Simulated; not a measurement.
# SbBa2O6Nd, PBE: a self-consistent calculation at fixed positions

Program: an electronic-structure code (development build), plane waves with its own PAW datasets. The cell matches entry 1535906 of the Crystallography Open Database, at 1.030 times its volume per atom.

## Input

Lengths are in Å, energies in eV and positions fractional. Keys for the starting density, mixing and convergence are left out.

```yaml
crystal:
  lattice:
    - [0.0, 4.313976, 4.313976]
    - [4.313976, 0.0, 4.313976]
    - [4.313976, 4.313976, 0.0]
  atoms:
    - { symbol: Sb, position: [0.0, 0.0, 0.0] }
    - { symbol: Ba, position: [0.25, 0.25, 0.25] }
    - { symbol: Ba, position: [0.75, 0.75, 0.75] }
    - { symbol: O, position: [0.765, 0.235, 0.235] }
    - { symbol: O, position: [0.235, 0.765, 0.235] }
    - { symbol: O, position: [0.235, 0.765, 0.765] }
    - { symbol: O, position: [0.765, 0.235, 0.765] }
    - { symbol: O, position: [0.235, 0.235, 0.765] }
    - { symbol: O, position: [0.765, 0.765, 0.235] }
    - { symbol: Nd, position: [0.5, 0.5, 0.5] }
kpoints:
  mp_grid: { grid: [4, 4, 4], shift: [0.0, 0.0, 0.0] }
magnetization:
  spin_polarized: false
scf:
  occupations: { method: fermi_dirac }
  lower_state_search: "off"
hamiltonian:
  pseudopotentials: { kind: paw }
  xc: pbe
basis:
  ecutwfc: 420
```

## Result

- Free energy: -29128.4479 eV per cell, -2912.8448 eV per atom (its zero depends on the PAW datasets)
- Energy extrapolated to zero smearing: -29128.1445 eV per cell
- Valence electrons: 85
- k-points at the start of the run: 8
- Spin: not polarised

Electrons near each atom are the smooth valence density's integral over a sphere (radii in Å: Sb 1.40, Ba 1.40, O 0.95, Nd 1.40). The spheres may overlap, only waves up to 11 Å⁻¹ are summed, and the values aren't ionic charges.

| Atom | Electrons |
|---|---|
| Sb 1 | 13.74 |
| Ba 2 | 7.33 |
| Ba 3 | 7.33 |
| O 4 | 5.68 |
| O 5 | 5.68 |
| O 6 | 5.68 |
| O 7 | 5.68 |
| O 8 | 5.68 |
| O 9 | 5.68 |
| Nd 10 | 11.75 |

Long-wave Fourier components of the smooth valence density, as its integral over the cell times exp(-iG·r), in electrons:

| h k l | d, Å | Re | Im |
|---|---|---|---|
| 0 0 1 | 4.981 | 4.67 | 0.00 |
| 0 1 0 | 4.981 | 4.67 | 0.00 |
| 1 0 0 | 4.981 | 4.67 | 0.00 |
| 1 1 1 | 4.981 | 4.67 | 0.00 |
| 0 1 1 | 4.314 | 19.9 | 0.00 |
| 1 0 1 | 4.314 | 19.9 | 0.00 |
| 1 1 0 | 4.314 | 19.9 | 0.00 |
| 0 1 -1 | 3.050 | 13.7 | 0.00 |
| 1 0 -1 | 3.050 | 13.7 | 0.00 |
| 1 1 2 | 3.050 | 13.7 | 0.00 |
| 1 2 1 | 3.050 | 13.7 | 0.00 |
| 1 -1 0 | 3.050 | 13.7 | 0.00 |
| 2 1 1 | 3.050 | 13.7 | 0.00 |
| 0 1 2 | 2.601 | 1.60 | 0.00 |

This state isn't known to be the ground state.
